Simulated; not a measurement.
# Cu4CoGe2Se7, PBE: a self-consistent calculation at fixed positions

Program: an electronic-structure code (development build), plane waves with its own PAW datasets. The cell is a known structure type with other elements put in, then strained and with its atoms displaced. It was generated, and needn't be a real material.

## Input

Lengths are in Å, energies in eV and positions fractional. Keys for the starting density, mixing and convergence are left out.

```yaml
crystal:
  lattice:
    - [0.072817, 5.427877, 0.035213]
    - [5.989893, -2.633975, -0.108625]
    - [1.41819, -0.03719, -8.379423]
  atoms:
    - { symbol: Cu, position: [0.868093, 0.273699, 0.061544] }
    - { symbol: Cu, position: [0.578616, 0.716718, 0.918346] }
    - { symbol: Cu, position: [0.456627, 0.417728, 0.364834] }
    - { symbol: Cu, position: [0.005222, 0.583789, 0.654581] }
    - { symbol: Co, position: [0.716246, 0.984619, 0.491753] }
    - { symbol: Ge, position: [0.117012, 0.84693, 0.224086] }
    - { symbol: Ge, position: [0.307253, 0.14789, 0.79382] }
    - { symbol: Se, position: [0.973899, 0.984765, 0.002713] }
    - { symbol: Se, position: [0.565413, 0.1645, 0.299801] }
    - { symbol: Se, position: [0.408476, 0.859053, 0.695733] }
    - { symbol: Se, position: [0.235311, 0.54979, 0.148953] }
    - { symbol: Se, position: [0.667209, 0.437364, 0.845183] }
    - { symbol: Se, position: [0.832065, 0.722512, 0.448502] }
    - { symbol: Se, position: [0.068248, 0.23988, 0.595272] }
kpoints:
  mp_grid: { grid: [4, 3, 2], shift: [0.0, 0.5, 0.0] }
magnetization:
  spin_polarized: false
scf:
  occupations: { method: fermi_dirac }
  lower_state_search: "off"
hamiltonian:
  pseudopotentials: { kind: paw }
  xc: pbe
basis:
  ecutwfc: 420
```

## Result

- Free energy: -78500.5897 eV per cell, -5607.1850 eV per atom (its zero depends on the PAW datasets)
- Energy extrapolated to zero smearing: -78500.4670 eV per cell
- Valence electrons: 233
- k-points at the start of the run: 14
- Spin: not polarised

Electrons near each atom are the smooth valence density's integral over a sphere (radii in Å: Cu 1.40, Co 1.39, Ge 1.40, Se 1.40). The spheres may overlap, only waves up to 11 Å⁻¹ are summed, and the values aren't ionic charges.

| Atom | Electrons |
|---|---|
| Cu 1 | 18.76 |
| Cu 2 | 18.85 |
| Cu 3 | 18.84 |
| Cu 4 | 19.00 |
| Co 5 | 17.33 |
| Ge 6 | 13.22 |
| Ge 7 | 13.38 |
| Se 8 | 15.37 |
| Se 9 | 15.38 |
| Se 10 | 15.32 |
| Se 11 | 15.15 |
| Se 12 | 15.42 |
| Se 13 | 15.50 |
| Se 14 | 15.23 |

Long-wave Fourier components of the smooth valence density, as its integral over the cell times exp(-iG·r), in electrons:

| h k l | d, Å | Re | Im |
|---|---|---|---|
| 0 0 1 | 8.357 | -4.06 | 5.88 |
| 0 1 0 | 5.925 | -4.54 | 0.56 |
| 0 1 1 | 5.311 | -14.8 | -3.30 |
| 1 0 0 | 4.988 | 1.62 | 15.9 |
| 1 -1 0 | 4.881 | 4.32 | 3.17 |
| 0 1 -1 | 4.465 | 6.53 | -3.31 |
| 1 0 1 | 4.409 | 3.33 | -0.27 |
| 1 -1 -1 | 4.384 | 1.09 | 10.2 |
| 0 0 2 | 4.178 | 5.20 | 1.74 |
| 1 0 -1 | 4.167 | 3.68 | -3.07 |
| 1 -1 1 | 4.063 | 0.76 | 5.43 |
| 0 1 2 | 3.751 | 12.7 | 1.10 |
| 1 -1 -2 | 3.320 | -2.08 | -7.06 |
| 1 0 2 | 3.309 | -3.16 | -16.2 |

This state isn't known to be the ground state.
